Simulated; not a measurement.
# Sn4O12Ba4, PBE +U: a self-consistent calculation at fixed positions

Program: an electronic-structure code (development build), plane waves with its own PAW datasets. The cell is a crystal's, with a point defect. It was generated, and needn't be a real material.

## Input

Lengths are in Å, energies in eV and positions fractional. Keys for the starting density, mixing and convergence are left out.

```yaml
crystal:
  lattice:
    - [4.16135815, 4.16135815, 0.0]
    - [-4.16135815, 4.16135815, 0.0]
    - [0.0, 0.0, 8.3227163]
  atoms:
    - { symbol: Sn, position: [0.0, 0.0, 0.0] }
    - { symbol: Sn, position: [0.0, 0.0, 0.5] }
    - { symbol: Sn, position: [0.5, 0.5, 0.016194461] }
    - { symbol: Sn, position: [0.5, 0.5, 0.483805539] }
    - { symbol: O, position: [0.25, 0.75, 0.0] }
    - { symbol: O, position: [0.25, 0.75, 0.5] }
    - { symbol: O, position: [0.75, 0.25, 0.0] }
    - { symbol: O, position: [0.75, 0.25, 0.5] }
    - { symbol: O, position: [0.25, 0.25, 0.0] }
    - { symbol: O, position: [0.25, 0.25, 0.5] }
    - { symbol: O, position: [0.75, 0.75, 0.0] }
    - { symbol: O, position: [0.75, 0.75, 0.5] }
    - { symbol: O, position: [0.0, 0.0, 0.25] }
    - { symbol: O, position: [0.0, 0.0, 0.75] }
    - { symbol: O, position: [0.5, 0.5, 0.25] }
    - { symbol: O, position: [0.5, 0.5, 0.75], spin: 1.0 }
    - { symbol: Ba, position: [0.5, 0.0, 0.25] }
    - { symbol: Ba, position: [0.5, 0.0, 0.75] }
    - { symbol: Ba, position: [0.0, 0.5, 0.25] }
    - { symbol: Ba, position: [0.0, 0.5, 0.75] }
kpoints:
  mp_grid: { grid: [3, 3, 2], shift: [0.0, 0.0, 0.0] }
magnetization:
  spin_polarized: true
scf:
  occupations: { method: fermi_dirac, width: 0.044 }
hamiltonian:
  pseudopotentials: { kind: paw }
  xc: pbe
  hubbard:
    projectors: all-electron-ortho-atomic
    sites: [{ species: O, l: p, u_eff: 8.58 }]
basis:
  ecutwfc: 420
total_charge: 1
```

## Result

- Free energy: -54696.4799 eV per cell, -2734.8240 eV per atom (its zero depends on the PAW datasets)
- Energy extrapolated to zero smearing: -54696.4799 eV per cell
- Valence electrons: 167
- k-points at the start of the run: 10 (the crystal's symmetry wasn't imposed)
- Spin: collinear
- Total spin moment of the cell: about 1.0 μB

Electrons near each atom are the smooth valence density's integral over a sphere (radii in Å: Sn 1.40, O 0.95, Ba 1.40). The spheres may overlap, only waves up to 11 Å⁻¹ are summed, and the values aren't ionic charges. The spin moments are the program's own, from other spheres that don't overlap.

| Atom | Electrons | Spin moment, μB |
|---|---|---|
| Sn 1 | 12.46 | 0.00 |
| Sn 2 | 12.46 | 0.00 |
| Sn 3 | 12.54 | 0.00 |
| Sn 4 | 12.54 | 0.00 |
| O 5 | 5.80 | 0.01 |
| O 6 | 5.80 | 0.01 |
| O 7 | 5.80 | 0.01 |
| O 8 | 5.80 | 0.01 |
| O 9 | 5.80 | 0.00 |
| O 10 | 5.80 | 0.00 |
| O 11 | 5.80 | 0.00 |
| O 12 | 5.80 | 0.00 |
| O 13 | 5.80 | 0.00 |
| O 14 | 5.80 | 0.00 |
| O 15 | 5.91 | 0.00 |
| O 16 | 5.50 | 0.85 |
| Ba 17 | 7.33 | 0.00 |
| Ba 18 | 7.32 | 0.01 |
| Ba 19 | 7.33 | 0.00 |
| Ba 20 | 7.32 | 0.01 |

Long-wave Fourier components of the smooth valence density, as its integral over the cell times exp(-iG·r), in electrons:

| h k l | d, Å | Re | Im |
|---|---|---|---|
| 0 0 1 | 8.323 | 0.00 | -2.74 |
| 0 1 0 | 5.885 | 0.33 | 0.00 |
| 1 0 0 | 5.885 | 0.33 | 0.00 |
| 0 1 1 | 4.805 | 0.00 | 2.43 |
| 0 1 -1 | 4.805 | 0.00 | -2.43 |
| 1 0 1 | 4.805 | 0.00 | 2.43 |
| 1 0 -1 | 4.805 | 0.00 | -2.43 |
| 0 0 2 | 4.161 | 39.3 | 0.00 |
| 1 1 0 | 4.161 | 38.9 | 0.00 |
| 1 -1 0 | 4.161 | 39.1 | 0.00 |
| 1 1 1 | 3.722 | 0.00 | -2.21 |
| 1 1 -1 | 3.722 | 0.00 | 2.21 |
| 1 -1 1 | 3.722 | 0.00 | -2.07 |
| 1 -1 -1 | 3.722 | 0.00 | 2.07 |

This state isn't known to be the ground state.
